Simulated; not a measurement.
# H8P4O16Cs4, r2SCAN: a self-consistent calculation at fixed positions

Program: an electronic-structure code (development build), plane waves with its own PAW datasets. The cell is a slab in vacuum. It was generated, and needn't be a real material.

## Input

Lengths are in Å, energies in eV and positions fractional. Keys for the starting density, mixing and convergence are left out.

```yaml
crystal:
  lattice:
    - [6.378258, 0.0, 0.0]
    - [0.098712, -7.744093, 0.0]
    - [0.0, 0.0, 25.41599183]
  atoms:
    - { symbol: H, position: [0.747775, 0.18006, 0.48381251] }
    - { symbol: H, position: [0.757588, 0.995245, 0.66556489] }
    - { symbol: H, position: [0.253077, 0.54696, 0.41552721] }
    - { symbol: H, position: [0.241254, 0.352056, 0.59815626] }
    - { symbol: P, position: [0.773375, 0.194332, 0.36651989] }
    - { symbol: P, position: [0.752459, 0.991461, 0.54485249] }
    - { symbol: P, position: [0.274951, 0.723431, 0.35220129] }
    - { symbol: P, position: [0.271218, 0.541159, 0.53367217] }
    - { symbol: H, position: [0.504639, 0.956958, 0.35881757] }
    - { symbol: H, position: [0.500749, 0.770416, 0.54116597] }
    - { symbol: H, position: [0.99009, 0.96474, 0.35599903] }
    - { symbol: H, position: [0.004609, 0.764671, 0.53676787] }
    - { symbol: O, position: [0.768252, 0.22135, 0.41879582] }
    - { symbol: O, position: [0.762108, 0.018062, 0.60017633] }
    - { symbol: O, position: [0.262999, 0.506402, 0.47343066] }
    - { symbol: O, position: [0.258545, 0.313729, 0.66015632] }
    - { symbol: O, position: [0.751628, 0.375211, 0.33839618] }
    - { symbol: O, position: [0.758929, 0.190573, 0.52212345] }
    - { symbol: O, position: [0.243614, 0.544625, 0.37976373] }
    - { symbol: O, position: [0.261416, 0.358837, 0.56210519] }
    - { symbol: Cs, position: [0.266373, 0.115806, 0.45368003] }
    - { symbol: Cs, position: [0.245425, 0.932159, 0.63610489] }
    - { symbol: Cs, position: [0.74856, 0.606082, 0.44000264] }
    - { symbol: Cs, position: [0.741012, 0.414183, 0.62345796] }
    - { symbol: O, position: [0.928543, 0.109348, 0.33443511] }
    - { symbol: O, position: [0.942446, 0.921357, 0.52037446] }
    - { symbol: O, position: [0.43132, 0.812488, 0.37464448] }
    - { symbol: O, position: [0.445146, 0.614739, 0.55898255] }
    - { symbol: O, position: [0.558419, 0.106382, 0.34236508] }
    - { symbol: O, position: [0.53977, 0.919311, 0.52455014] }
    - { symbol: O, position: [0.047014, 0.813695, 0.36902131] }
    - { symbol: O, position: [0.04228, 0.610503, 0.55020372] }
kpoints:
  mp_grid: { grid: [3, 3, 1], shift: [0.0, 0.0, 0.0] }
magnetization:
  spin_polarized: false
scf:
  occupations: { method: cold, width: 0.0217 }
  lower_state_search: "off"
hamiltonian:
  pseudopotentials: { kind: paw }
  xc: r2scan
efield:
  axis: 3
  dipole_correction: true
  amplitude: 0.072
basis:
  ecutwfc: 500
```

## Result

- Free energy: -35004.5299 eV per cell, -1093.8916 eV per atom (its zero depends on the PAW datasets)
- Energy extrapolated to zero smearing: -35004.5303 eV per cell
- Valence electrons: 160
- k-points at the start of the run: 5
- Spin: not polarised

Electrons near each atom are the smooth valence density's integral over a sphere (radii in Å: H 0.66, P 1.39, O 0.95, Cs 1.40). The spheres may overlap, only waves up to 11 Å⁻¹ are summed, and the values aren't ionic charges.

| Atom | Electrons |
|---|---|
| H 1 | 1.03 |
| H 2 | 0.43 |
| H 3 | 1.23 |
| H 4 | 1.17 |
| P 5 | 10.82 |
| P 6 | 10.28 |
| P 7 | 8.63 |
| P 8 | 9.86 |
| H 9 | 0.67 |
| H 10 | 0.66 |
| H 11 | 0.68 |
| H 12 | 0.67 |
| O 13 | 6.13 |
| O 14 | 5.99 |
| O 15 | 5.88 |
| O 16 | 5.37 |
| O 17 | 5.71 |
| O 18 | 6.00 |
| O 19 | 6.10 |
| O 20 | 6.10 |
| Cs 21 | 6.69 |
| Cs 22 | 6.68 |
| Cs 23 | 6.69 |
| Cs 24 | 6.68 |
| O 25 | 6.00 |
| O 26 | 6.02 |
| O 27 | 6.15 |
| O 28 | 6.08 |
| O 29 | 5.77 |
| O 30 | 5.92 |
| O 31 | 5.78 |
| O 32 | 5.88 |

Long-wave Fourier components of the smooth valence density, as its integral over the cell times exp(-iG·r), in electrons:

| h k l | d, Å | Re | Im |
|---|---|---|---|
| 0 0 1 | 25.416 | -127 | -13.0 |
| 0 0 2 | 12.708 | 51.1 | 11.7 |
| 0 0 3 | 8.472 | 13.3 | 5.27 |
| 0 1 0 | 7.744 | 4.89 | -6.77 |
| 0 1 1 | 7.408 | -0.32 | -1.65 |
| 0 1 -1 | 7.408 | -3.41 | 5.81 |
| 0 1 2 | 6.613 | -6.13 | 9.79 |
| 0 1 -2 | 6.613 | -1.92 | 3.58 |
| 1 0 0 | 6.378 | -0.69 | 0.61 |
| 0 0 4 | 6.354 | -31.0 | -25.3 |
| 1 0 1 | 6.186 | 8.34 | -1.39 |
| 1 0 -1 | 6.186 | -6.55 | 0.99 |
| 0 1 3 | 5.716 | 6.58 | -7.84 |
| 0 1 -3 | 5.716 | 6.24 | -11.3 |

This state isn't known to be the ground state.
